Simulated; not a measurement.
# Eu2In4As4, PBE: a self-consistent calculation at fixed positions

Program: an electronic-structure code (development build), plane waves with its own PAW datasets. The cell matches entry 4306483 of the Crystallography Open Database, at 1.041 times its volume per atom.

## Input

Lengths are in Å, energies in eV and positions fractional. Keys for the starting density, mixing and convergence are left out.

```yaml
crystal:
  lattice:
    - [4.263138, 0.0, 0.0]
    - [-2.131569, 3.691987, 0.0]
    - [0.0, 0.0, 18.129104]
  atoms:
    - { symbol: Eu, position: [0.0, 0.0, 0.5] }
    - { symbol: Eu, position: [0.0, 0.0, 0.0] }
    - { symbol: In, position: [0.6667, 0.3333, 0.32729] }
    - { symbol: In, position: [0.3334, 0.6667, 0.82729] }
    - { symbol: In, position: [0.6667, 0.3333, 0.17271] }
    - { symbol: In, position: [0.3333, 0.6666, 0.67271] }
    - { symbol: As, position: [0.3333, 0.6667, 0.39253] }
    - { symbol: As, position: [0.6666, 0.3333, 0.89253] }
    - { symbol: As, position: [0.3333, 0.6667, 0.10747] }
    - { symbol: As, position: [0.6667, 0.3334, 0.60747] }
kpoints:
  mp_grid: { grid: [5, 5, 1], shift: [0.0, 0.0, 0.0] }
magnetization:
  spin_polarized: false
scf:
  occupations: { method: fermi_dirac }
  lower_state_search: "off"
hamiltonian:
  pseudopotentials: { kind: paw }
  xc: pbe
basis:
  ecutwfc: 420
```

## Result

- Free energy: -59341.3405 eV per cell, -5934.1341 eV per atom (its zero depends on the PAW datasets)
- Energy extrapolated to zero smearing: -59340.4292 eV per cell
- Valence electrons: 146
- k-points at the start of the run: 9
- Spin: not polarised

Electrons near each atom are the smooth valence density's integral over a sphere (radii in Å: Eu 1.40, In 1.40, As 1.40). The spheres may overlap, only waves up to 11 Å⁻¹ are summed, and the values aren't ionic charges.

| Atom | Electrons |
|---|---|
| Eu 1 | 14.72 |
| Eu 2 | 14.72 |
| In 3 | 11.45 |
| In 4 | 11.45 |
| In 5 | 11.45 |
| In 6 | 11.45 |
| As 7 | 14.11 |
| As 8 | 14.11 |
| As 9 | 14.11 |
| As 10 | 14.11 |

Long-wave Fourier components of the smooth valence density, as its integral over the cell times exp(-iG·r), in electrons:

| h k l | d, Å | Re | Im |
|---|---|---|---|
| 0 0 2 | 9.065 | 16.6 | 0.00 |
| 0 0 4 | 4.532 | -33.7 | 0.00 |
| 1 0 0 | 3.692 | -18.0 | 0.00 |
| 0 1 0 | 3.692 | -18.0 | 0.00 |
| 1 -1 0 | 3.692 | -18.0 | 0.00 |
| 1 0 1 | 3.618 | 2.27 | -0.01 |
| 1 0 -1 | 3.618 | -2.28 | 0.01 |
| 0 1 1 | 3.618 | -2.27 | -0.01 |
| 0 1 -1 | 3.618 | 2.28 | 0.01 |
| 1 -1 1 | 3.618 | -2.28 | 0.02 |
| 1 -1 -1 | 3.618 | 2.28 | -0.02 |
| 1 0 2 | 3.419 | 26.1 | -0.01 |
| 1 0 -2 | 3.419 | 26.1 | 0.01 |
| 0 1 2 | 3.419 | 26.1 | 0.01 |

This state isn't known to be the ground state.
